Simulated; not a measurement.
# SeSr, a composed functional: a self-consistent calculation at fixed positions

Program: an electronic-structure code (development build), plane waves with its own PAW datasets. The cell is a known structure type with other elements put in, then strained and with its atoms displaced. It was generated, and needn't be a real material.

## Input

Lengths are in Å, energies in eV and positions fractional. Keys for the starting density, mixing and convergence are left out.

```yaml
crystal:
  lattice:
    - [-0.00353, 3.121566, 3.126249]
    - [3.126152, -0.003331, 3.12605]
    - [3.129217, 3.124432, -0.006396]
  atoms:
    - { symbol: Se, position: [0.470891, 0.496653, 0.562477] }
    - { symbol: Sr, position: [0.053534, 0.958397, 0.973529] }
kpoints:
  mp_grid: { grid: [3, 3, 3], shift: [0, 0, 0] }
magnetization:
  spin_polarized: false
scf:
  occupations: { method: fermi_dirac, width: 0.0753 }
hamiltonian:
  pseudopotentials: { kind: paw }
  xc: { preset: r2scan0, exx: 0.108 }
basis:
  ecutwfc: 500
```

## Result

The hybrid ran on the mesh above. Its free energy and density were then corrected to a 5×5×5 mesh, by adding the change that an r2SCAN run showed between the two meshes.

- Free energy: -9037.3294 eV per cell, -4518.6647 eV per atom (its zero depends on the PAW datasets)
- Valence electrons: 26
- k-points at the start of the run: 14
- Spin: not polarised

Electrons near each atom are the smooth valence density's integral over a sphere (radii in Å: Se 1.40, Sr 1.40). The spheres may overlap, only waves up to 11 Å⁻¹ are summed, and the values aren't ionic charges.

| Atom | Electrons |
|---|---|
| Se 1 | 15.18 |
| Sr 2 | 8.04 |

Long-wave Fourier components of the smooth valence density, as the integral over the cell of the density times exp(-iG·r), in electrons:

| h k l | d, Å | Re | Im |
|---|---|---|---|
| 0 0 1 | 3.616 | -5.80 | 5.64 |
| 1 0 0 | 3.612 | -6.77 | -4.10 |
| 0 1 0 | 3.612 | -6.85 | 1.20 |
| 1 1 1 | 3.607 | -6.46 | 2.82 |
| 0 1 1 | 3.129 | 14.9 | -2.13 |
| 1 1 0 | 3.129 | 15.9 | 1.94 |
| 1 0 1 | 3.125 | 15.8 | -3.17 |
| 1 0 -1 | 2.215 | 9.71 | 3.25 |
| 0 1 -1 | 2.213 | 10.7 | 3.71 |
| 1 -1 0 | 2.211 | 10.8 | -0.25 |
| 1 1 2 | 2.211 | 9.92 | -3.95 |
| 1 2 1 | 2.211 | 11.1 | -0.43 |
| 2 1 1 | 2.209 | 11.3 | -0.75 |
| 1 1 -1 | 1.889 | -4.04 | -4.57 |

This state isn't known to be the ground state.
